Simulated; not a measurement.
# Sr2F2Cl2, PBE: a self-consistent calculation at fixed positions

Program: an electronic-structure code (development build), plane waves with its own PAW datasets. The cell is disordered. It was generated, and needn't be a real material.

## Input

Lengths are in Å, energies in eV and positions fractional. Keys for the starting density, mixing and convergence are left out.

```yaml
crystal:
  lattice:
    - [5.388368, 0.4329, -0.219362]
    - [-0.357611, 5.472818, -0.773983]
    - [0.531216, 0.043101, 4.566523]
  atoms:
    - { symbol: Sr, position: [0.862354, 0.912737, 0.928315] }
    - { symbol: Sr, position: [0.374766, 0.457145, 0.953539] }
    - { symbol: F, position: [0.217548, 0.695252, 0.50574] }
    - { symbol: F, position: [0.642581, 0.14811, 0.513874] }
    - { symbol: Cl, position: [0.015547, 0.270258, 0.49528] }
    - { symbol: Cl, position: [0.341446, 0.990246, 0.24226] }
kpoints:
  mp_grid: { grid: [4, 4, 4], shift: [0.5, 0.0, 0.0] }
magnetization:
  spin_polarized: false
scf:
  occupations: { method: fermi_dirac, width: 0.0309 }
  lower_state_search: "off"
hamiltonian:
  pseudopotentials: { kind: paw }
  xc: pbe
basis:
  ecutwfc: 420
```

## Result

- Free energy: -10869.1840 eV per cell, -1811.5307 eV per atom (its zero depends on the PAW datasets)
- Energy extrapolated to zero smearing: -10869.1838 eV per cell
- Valence electrons: 48
- k-points at the start of the run: 32
- Spin: not polarised

Electrons near each atom are the smooth valence density's integral over a sphere (radii in Å: Sr 1.40, F 0.96, Cl 1.28). The spheres may overlap, only waves up to 11 Å⁻¹ are summed, and the values aren't ionic charges.

| Atom | Electrons |
|---|---|
| Sr 1 | 7.94 |
| Sr 2 | 7.95 |
| F 3 | 6.68 |
| F 4 | 6.71 |
| Cl 5 | 6.30 |
| Cl 6 | 6.31 |

Long-wave Fourier components of the smooth valence density, as its integral over the cell times exp(-iG·r), in electrons:

| h k l | d, Å | Re | Im |
|---|---|---|---|
| 0 1 0 | 5.484 | 6.07 | -2.62 |
| 1 0 0 | 5.392 | -0.67 | -6.54 |
| 0 0 1 | 4.540 | -5.58 | 0.26 |
| 1 1 0 | 3.906 | 7.31 | 11.6 |
| 1 -1 0 | 3.786 | -4.66 | 6.32 |
| 0 1 -1 | 3.763 | -0.97 | 8.77 |
| 1 0 1 | 3.617 | -7.26 | 3.86 |
| 1 0 -1 | 3.345 | 1.92 | -0.97 |
| 0 1 1 | 3.280 | -1.67 | 1.05 |
| 1 -1 1 | 3.152 | 15.3 | 3.86 |
| 1 1 -1 | 3.024 | 4.40 | -0.05 |
| 1 1 1 | 2.902 | -9.24 | 5.50 |
| 0 2 0 | 2.742 | 0.01 | -1.23 |
| 1 -1 -1 | 2.713 | 20.6 | -4.43 |

This state isn't known to be the ground state.
